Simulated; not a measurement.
# Pr2O4, r2SCAN: a self-consistent calculation at fixed positions

Program: an electronic-structure code (development build), plane waves with its own PAW datasets. The cell is a known structure type with other elements put in, at an estimated volume. It was generated, and needn't be a real material.

## Input

Lengths are in Å, energies in eV and positions fractional. Keys for the starting density, mixing and convergence are left out.

```yaml
crystal:
  lattice:
    - [2.66281875, 2.66281875, 0.0]
    - [-2.66281875, 2.66281875, 0.0]
    - [0.0, 0.0, 5.32563749]
  atoms:
    - { symbol: Pr, position: [0.0, 0.0, 0.0], spin: 1.0 }
    - { symbol: Pr, position: [0.5, 0.5, 0.5], spin: 1.0 }
    - { symbol: O, position: [0.5, 0.0, 0.25] }
    - { symbol: O, position: [0.0, 0.5, 0.75] }
    - { symbol: O, position: [0.5, 0.0, 0.75] }
    - { symbol: O, position: [0.0, 0.5, 0.25] }
kpoints:
  mp_grid: { grid: [5, 5, 4], shift: [0.0, 0.0, 0.5] }
magnetization:
  spin_polarized: true
scf:
  occupations: { method: fermi_dirac }
hamiltonian:
  pseudopotentials: { kind: paw }
  xc: r2scan
basis:
  ecutwfc: 500
```

## Result

- Free energy: -16181.5144 eV per cell, -2696.9191 eV per atom (its zero depends on the PAW datasets)
- Energy extrapolated to zero smearing: -16181.4935 eV per cell
- Valence electrons: 50
- k-points at the start of the run: 50 (the crystal's symmetry wasn't imposed)
- Spin: collinear
- Total spin moment of the cell: about 2.0 μB

Electrons near each atom are the smooth valence density's integral over a sphere (radii in Å: Pr 1.40, O 0.95). The spheres may overlap, only waves up to 11 Å⁻¹ are summed, and the values aren't ionic charges. The spin moments are the program's own, from other spheres that don't overlap.

| Atom | Electrons | Spin moment, μB |
|---|---|---|
| Pr 1 | 10.59 | 1.15 |
| Pr 2 | 10.59 | 1.15 |
| O 3 | 5.75 | -0.11 |
| O 4 | 5.75 | -0.11 |
| O 5 | 5.75 | -0.11 |
| O 6 | 5.75 | -0.11 |

Long-wave Fourier components of the smooth valence density, as its integral over the cell times exp(-iG·r), in electrons:

| h k l | d, Å | Re | Im |
|---|---|---|---|
| 0 1 1 | 3.075 | 11.5 | 0.00 |
| 0 1 -1 | 3.075 | 11.5 | 0.00 |
| 1 0 1 | 3.075 | 11.5 | 0.00 |
| 1 0 -1 | 3.075 | 11.5 | 0.00 |
| 1 1 0 | 2.663 | -7.59 | 0.00 |
| 1 -1 0 | 2.663 | -7.61 | 0.00 |
| 0 0 2 | 2.663 | -7.59 | 0.00 |
| 0 2 0 | 1.883 | 14.9 | 0.00 |
| 2 0 0 | 1.883 | 14.9 | 0.00 |
| 1 1 2 | 1.883 | 14.9 | 0.00 |
| 1 1 -2 | 1.883 | 14.9 | 0.00 |
| 1 -1 2 | 1.883 | 14.9 | 0.00 |
| 1 -1 -2 | 1.883 | 14.9 | 0.00 |
| 1 2 1 | 1.606 | 1.63 | 0.00 |

This state isn't known to be the ground state. An open f shell has many self-consistent states, and a run often ends in a higher one.
